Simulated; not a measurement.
# Rb2Br5Pd, r2SCAN: a self-consistent calculation at fixed positions

Program: an electronic-structure code (development build), plane waves with its own PAW datasets. The cell is a crystal's, with a point defect. It was generated, and needn't be a real material.

## Input

Lengths are in Å, energies in eV and positions fractional. Keys for the starting density, mixing and convergence are left out.

```yaml
crystal:
  lattice:
    - [-0.009355, 5.242653, 5.24307]
    - [5.238539, -0.012767, 5.246482]
    - [5.223754, 5.231279, 0.002019]
  atoms:
    - { symbol: Rb, position: [0.240043, 0.254293, 0.264637] }
    - { symbol: Rb, position: [0.754357, 0.76284, 0.734834] }
    - { symbol: Br, position: [0.228472, 0.757117, 0.252243] }
    - { symbol: Br, position: [0.249844, 0.755077, 0.763459] }
    - { symbol: Br, position: [0.733622, 0.25396, 0.775535] }
    - { symbol: Br, position: [0.249848, 0.237345, 0.76635] }
    - { symbol: Br, position: [0.770562, 0.743299, 0.255564] }
    - { symbol: Pd, position: [0.023235, 0.997821, 0.004424] }
kpoints:
  mp_grid: { grid: [3, 3, 3], shift: [0.0, 0.0, 0.0] }
magnetization:
  spin_polarized: false
scf:
  occupations: { method: fermi_dirac }
  lower_state_search: "off"
hamiltonian:
  pseudopotentials: { kind: paw }
  xc: r2scan
basis:
  ecutwfc: 500
```

## Result

- Free energy: -27515.0410 eV per cell, -3439.3801 eV per atom (its zero depends on the PAW datasets)
- Energy extrapolated to zero smearing: -27514.9860 eV per cell
- Valence electrons: 71
- k-points at the start of the run: 14
- Spin: not polarised

Electrons near each atom are the smooth valence density's integral over a sphere (radii in Å: Rb 1.40, Br 1.40, Pd 1.40). The spheres may overlap, only waves up to 11 Å⁻¹ are summed, and the values aren't ionic charges.

| Atom | Electrons |
|---|---|
| Rb 1 | 7.44 |
| Rb 2 | 7.44 |
| Br 3 | 6.12 |
| Br 4 | 6.04 |
| Br 5 | 6.02 |
| Br 6 | 6.09 |
| Br 7 | 6.03 |
| Pd 8 | 17.18 |

Long-wave Fourier components of the smooth valence density, as its integral over the cell times exp(-iG·r), in electrons:

| h k l | d, Å | Re | Im |
|---|---|---|---|
| 0 1 0 | 6.064 | 16.8 | 5.97 |
| 1 0 0 | 6.058 | 17.3 | -8.01 |
| 1 1 1 | 6.044 | 18.1 | 3.24 |
| 0 0 1 | 6.041 | 16.3 | 5.22 |
| 1 1 0 | 5.244 | 7.11 | -0.79 |
| 1 0 1 | 5.243 | 6.92 | -5.08 |
| 0 1 1 | 5.236 | 18.0 | -0.29 |
| 1 -1 0 | 3.713 | 19.5 | -3.74 |
| 0 1 -1 | 3.708 | 11.8 | -1.28 |
| 2 1 1 | 3.707 | 11.3 | -4.47 |
| 1 2 1 | 3.707 | 19.5 | -2.48 |
| 1 0 -1 | 3.703 | 19.3 | -0.22 |
| 1 1 2 | 3.696 | 19.4 | -2.40 |
| 1 -1 1 | 3.166 | 10.3 | -5.42 |

This state isn't known to be the ground state.
